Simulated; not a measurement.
# La2Se4V2O2, a composed functional +U: a self-consistent calculation at fixed positions

Program: an electronic-structure code (development build), plane waves with its own PAW datasets. The cell is a slab in vacuum. It was generated, and needn't be a real material.

## Input

Lengths are in Å, energies in eV and positions fractional. Keys for the starting density, mixing and convergence are left out.

```yaml
crystal:
  lattice:
    - [3.976833, 0.0, 0.0]
    - [-2.097816, -5.858414, 0.0]
    - [0.0, 0.0, 19.928396]
  atoms:
    - { symbol: La, position: [0.768753, 0.534042, 0.191273] }
    - { symbol: La, position: [0.234349, 0.467749, 0.360004] }
    - { symbol: Se, position: [0.996979, 0.088257, 0.191436] }
    - { symbol: Se, position: [0.997468, 0.908504, 0.366309] }
    - { symbol: Se, position: [0.406308, 0.736227, 0.081816] }
    - { symbol: Se, position: [0.615003, 0.30424, 0.045822] }
    - { symbol: V, position: [0.505049, 0.022246, 0.268281], spin: 2.0 }
    - { symbol: V, position: [0.999367, 0.004267, 0.064748], spin: 2.0 }
    - { symbol: O, position: [0.336757, 0.708611, 0.265707] }
    - { symbol: O, position: [0.610702, 0.342814, 0.321001] }
kpoints:
  mp_grid: { grid: [5, 3, 1], shift: [0.0, 0.5, 0.0] }
magnetization:
  spin_polarized: true
scf:
  occupations: { method: fermi_dirac, width: 0.0171 }
hamiltonian:
  pseudopotentials: { kind: paw }
  xc:
    exchange: { pbe: { weight: 1.0, kappa: 0.721, mu: 0.2376 } }
    correlation: { pbesol: 1.0 }
  hubbard:
    projectors: all-electron-ortho-atomic
    sites: [{ species: V, l: d, u: 2.76, j: 0.76 }]
basis:
  ecutwfc: 420
```

## Result

- Free energy: -41474.7754 eV per cell, -4147.4775 eV per atom (its zero depends on the PAW datasets)
- Energy extrapolated to zero smearing: -41474.7746 eV per cell
- Valence electrons: 124
- k-points at the start of the run: 8
- Spin: collinear
- Total spin moment of the cell: about 4.1 μB

Electrons near each atom are the smooth valence density's integral over a sphere (radii in Å: La 1.40, Se 1.40, V 1.40, O 0.95). The spheres may overlap, only waves up to 11 Å⁻¹ are summed, and the values aren't ionic charges. The spin moments are the program's own, from other spheres that don't overlap.

| Atom | Electrons | Spin moment, μB |
|---|---|---|
| La 1 | 8.12 | 0.02 |
| La 2 | 8.39 | 0.01 |
| Se 3 | 15.22 | -0.02 |
| Se 4 | 15.02 | -0.01 |
| Se 5 | 15.09 | -0.07 |
| Se 6 | 14.96 | -0.11 |
| V 7 | 12.37 | 1.35 |
| V 8 | 11.93 | 1.93 |
| O 9 | 5.71 | 0.00 |
| O 10 | 5.74 | 0.00 |

Long-wave Fourier components of the smooth valence density, as its integral over the cell times exp(-iG·r), in electrons:

| h k l | d, Å | Re | Im |
|---|---|---|---|
| 0 0 1 | 19.928 | 28.4 | -86.2 |
| 0 0 2 | 9.964 | -14.3 | -13.9 |
| 0 0 3 | 6.643 | 24.0 | -21.4 |
| 0 1 0 | 5.858 | 20.5 | 0.03 |
| 0 1 1 | 5.621 | 4.82 | -21.9 |
| 0 1 -1 | 5.621 | 1.09 | 10.8 |
| 0 1 2 | 5.050 | -10.1 | -4.22 |
| 0 1 -2 | 5.050 | -4.89 | 1.73 |
| 0 0 4 | 4.982 | -6.38 | -32.6 |
| 0 1 3 | 4.394 | 6.52 | -0.46 |
| 0 1 -3 | 4.394 | -7.38 | -2.51 |
| 0 0 5 | 3.986 | 0.59 | -15.8 |
| 0 1 4 | 3.795 | 5.02 | -13.1 |
| 0 1 -4 | 3.795 | -2.01 | -11.7 |

This state isn't known to be the ground state.
